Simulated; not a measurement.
# CrS2Li, PBE0: a self-consistent calculation at fixed positions

Program: an electronic-structure code (development build), plane waves with its own PAW datasets. The cell is strained, with displaced atoms. It was generated, and needn't be a real material.

## Input

Lengths are in Å, energies in eV and positions fractional. Keys for the starting density, mixing and convergence are left out.

```yaml
crystal:
  lattice:
    - [1.776154, 2.992298, -0.003347]
    - [-1.765194, 2.985971, -0.006253]
    - [0.005063, -0.009654, 6.08074]
  atoms:
    - { symbol: Cr, position: [0.086601, 0.959728, 0.027411], spin: 3.0 }
    - { symbol: S, position: [0.368951, 0.282374, 0.224395] }
    - { symbol: S, position: [0.667944, 0.713204, 0.762578] }
    - { symbol: Li, position: [0.014316, 0.007117, 0.506858] }
kpoints:
  mp_grid: { grid: [4, 4, 2], shift: [0, 0, 0] }
magnetization:
  spin_polarized: true
scf:
  occupations: { method: methfessel_paxton, width: 0.0149 }
hamiltonian:
  pseudopotentials: { kind: paw }
  xc: pbe0
basis:
  ecutwfc: 420
```

## Result

The hybrid ran on the mesh above. Its free energy and density were then corrected to a 6×6×3 mesh, by adding the change that a PBE run showed between the two meshes.

- Free energy: -5391.5277 eV per cell, -1347.8819 eV per atom (its zero depends on the PAW datasets)
- Valence electrons: 29
- k-points at the start of the run: 20
- Spin: collinear
- Total spin moment of the cell: about 3.0 μB

Electrons near each atom are the smooth valence density's integral over a sphere (radii in Å: Cr 1.40, S 1.32, Li 1.40). The spheres may overlap, only waves up to 11 Å⁻¹ are summed, and the values aren't ionic charges. The spin moments are the program's own, from other spheres that don't overlap.

| Atom | Electrons | Spin moment, μB |
|---|---|---|
| Cr 1 | 13.35 | 2.67 |
| S 2 | 5.58 | -0.06 |
| S 3 | 5.39 | -0.07 |
| Li 4 | 2.77 | 0.00 |

Long-wave Fourier components of the smooth valence density, as the integral over the cell of the density times exp(-iG·r), in electrons:

| h k l | d, Å | Re | Im |
|---|---|---|---|
| 0 0 1 | 6.081 | 10.9 | -1.89 |
| 1 0 0 | 3.052 | 6.65 | -4.68 |
| 0 1 0 | 3.042 | 9.79 | 2.22 |
| 0 0 2 | 3.040 | 5.36 | -3.80 |
| 1 1 0 | 2.989 | 7.21 | -2.54 |
| 1 0 -1 | 2.728 | 9.56 | -3.60 |
| 1 0 1 | 2.727 | 0.94 | -5.25 |
| 0 1 -1 | 2.724 | 10.3 | 3.52 |
| 0 1 1 | 2.717 | 2.56 | 0.63 |
| 1 1 -1 | 2.686 | 3.34 | -0.39 |
| 1 1 1 | 2.679 | 8.77 | -3.69 |
| 1 0 -2 | 2.154 | 10.2 | -1.72 |
| 0 1 -2 | 2.154 | 8.43 | 4.09 |
| 1 0 2 | 2.154 | 6.76 | -5.85 |

This state isn't known to be the ground state. The atoms' spin moments are those before the correction to the finer mesh. A hybrid can settle in a wrong state on a partly filled d or f shell, so these values are doubtful.
